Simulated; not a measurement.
# S2F2Yb2, PBE +U: a self-consistent calculation at fixed positions

Program: an electronic-structure code (development build), plane waves with its own PAW datasets. The cell is a known structure type with other elements put in, at an estimated volume. It was generated, and needn't be a real material.

## Input

Lengths are in Å, energies in eV and positions fractional. Keys for the starting density, mixing and convergence are left out.

```yaml
crystal:
  lattice:
    - [3.75622786, 0.0, 0.0]
    - [0.0, 3.75622786, 0.0]
    - [0.0, 0.0, 6.65386916]
  atoms:
    - { symbol: S, position: [0.25, 0.25, 0.647] }
    - { symbol: S, position: [0.75, 0.75, 0.353] }
    - { symbol: F, position: [0.75, 0.25, 0.0] }
    - { symbol: F, position: [0.25, 0.75, 0.0] }
    - { symbol: Yb, position: [0.25, 0.25, 0.22943], spin: 1.0 }
    - { symbol: Yb, position: [0.75, 0.75, 0.77057], spin: 1.0 }
kpoints:
  mp_grid: { grid: [5, 5, 3], shift: [0.5, 0.5, 0.5] }
magnetization:
  spin_polarized: true
scf:
  occupations: { method: gaussian, width: 0.0233 }
hamiltonian:
  pseudopotentials: { kind: paw }
  xc: pbe
  hubbard:
    projectors: all-electron-ortho-atomic
    sites: [{ species: Yb, l: f, u: 5.94, j: 0.47 }]
basis:
  ecutwfc: 420
```

## Result

- Free energy: -31019.0771 eV per cell, -5169.8462 eV per atom (its zero depends on the PAW datasets)
- Energy extrapolated to zero smearing: -31019.0767 eV per cell
- Valence electrons: 74
- k-points at the start of the run: 38 (the crystal's symmetry wasn't imposed)
- Spin: collinear
- Total spin moment of the cell: about 2.0 μB

Electrons near each atom are the smooth valence density's integral over a sphere (radii in Å: S 1.32, F 0.96, Yb 1.40). The spheres may overlap, only waves up to 11 Å⁻¹ are summed, and the values aren't ionic charges. The spin moments are the program's own, from other spheres that don't overlap.

| Atom | Electrons | Spin moment, μB |
|---|---|---|
| S 1 | 5.45 | 0.10 |
| S 2 | 5.45 | 0.10 |
| F 3 | 6.74 | 0.01 |
| F 4 | 6.74 | 0.01 |
| Yb 5 | 21.88 | 0.84 |
| Yb 6 | 21.88 | 0.84 |

Long-wave Fourier components of the smooth valence density, as the integral over the cell of the density times exp(-iG·r), in electrons:

| h k l | d, Å | Re | Im |
|---|---|---|---|
| 0 0 1 | 6.654 | 12.7 | 0.00 |
| 0 0 2 | 3.327 | -23.6 | 0.00 |
| 0 1 1 | 3.271 | -28.9 | -0.01 |
| 0 1 -1 | 3.271 | 28.9 | 0.01 |
| 1 0 1 | 3.271 | -28.9 | 0.00 |
| 1 0 -1 | 3.271 | 28.9 | 0.00 |
| 1 1 0 | 2.656 | -24.1 | -0.01 |
| 1 -1 0 | 2.656 | 24.1 | -0.01 |
| 0 1 2 | 2.490 | -10.8 | 0.00 |
| 0 1 -2 | 2.490 | 10.8 | 0.00 |
| 1 0 2 | 2.490 | -10.8 | 0.00 |
| 1 0 -2 | 2.490 | 10.8 | 0.00 |
| 1 1 1 | 2.467 | 8.15 | 0.00 |
| 1 1 -1 | 2.467 | 8.15 | 0.00 |

This state isn't known to be the ground state.
